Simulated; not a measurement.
# Ga2Sn2Ba3, HSE06: a self-consistent calculation at fixed positions

Program: an electronic-structure code (development build), plane waves with its own PAW datasets. The cell is a known structure type with other elements put in, then strained and with its atoms displaced. It was generated, and needn't be a real material.

## Input

Lengths are in Å, energies in eV and positions fractional. Keys for the starting density, mixing and convergence are left out.

```yaml
crystal:
  lattice:
    - [-0.039737, -0.022952, 5.420653]
    - [4.733273, -0.001321, -0.034904]
    - [2.383538, 10.57813, -2.773055]
  atoms:
    - { symbol: Ga, position: [0.435346, 0.08, 0.86493] }
    - { symbol: Ga, position: [0.559855, 0.941366, 0.119788] }
    - { symbol: Sn, position: [0.371657, 0.63032, 0.723586] }
    - { symbol: Sn, position: [0.641757, 0.374232, 0.263429] }
    - { symbol: Ba, position: [0.009146, 0.502879, 0.999149] }
    - { symbol: Ba, position: [0.189625, 0.826741, 0.366932] }
    - { symbol: Ba, position: [0.824744, 0.180575, 0.637102] }
kpoints:
  mp_grid: { grid: [2, 3, 1], shift: [0, 0, 0] }
magnetization:
  spin_polarized: false
scf:
  occupations: { method: fermi_dirac }
hamiltonian:
  pseudopotentials: { kind: paw }
  xc: hse06
basis:
  ecutwfc: 420
```

## Result

The hybrid ran on the mesh above. Its free energy and density were then corrected to a 4×4×2 mesh, by adding the change that a PBE run showed between the two meshes.

- Free energy: -37491.1616 eV per cell, -5355.8802 eV per atom (its zero depends on the PAW datasets)
- Valence electrons: 84
- k-points at the start of the run: 4
- Spin: not polarised

Electrons near each atom are the smooth valence density's integral over a sphere (radii in Å: Ga 1.40, Sn 1.40, Ba 1.40). The spheres may overlap, only waves up to 11 Å⁻¹ are summed, and the values aren't ionic charges.

| Atom | Electrons |
|---|---|
| Ga 1 | 11.87 |
| Ga 2 | 11.85 |
| Sn 3 | 12.25 |
| Sn 4 | 12.23 |
| Ba 5 | 7.32 |
| Ba 6 | 7.33 |
| Ba 7 | 7.33 |

Long-wave Fourier components of the smooth valence density, as its integral over the cell times exp(-iG·r), in electrons:

| h k l | d, Å | Re | Im |
|---|---|---|---|
| 0 0 1 | 10.567 | 11.3 | 0.90 |
| 0 0 2 | 5.284 | -18.1 | -1.79 |
| 1 0 -1 | 5.261 | -23.9 | 1.35 |
| 1 0 0 | 5.239 | -24.1 | -0.30 |
| 0 1 0 | 4.619 | 3.96 | -1.13 |
| 0 1 1 | 4.618 | 5.29 | -0.83 |
| 1 0 -2 | 4.314 | 4.70 | -1.70 |
| 1 0 1 | 4.278 | 4.47 | -0.20 |
| 0 1 -1 | 3.930 | 8.25 | -1.47 |
| 0 1 2 | 3.927 | 10.8 | 1.90 |
| 1 -1 -1 | 3.591 | 3.48 | -1.86 |
| 1 1 0 | 3.539 | 3.35 | -0.30 |
| 0 0 3 | 3.522 | 4.33 | -1.42 |
| 1 -1 -2 | 3.406 | -26.9 | 0.72 |

This state isn't known to be the ground state.
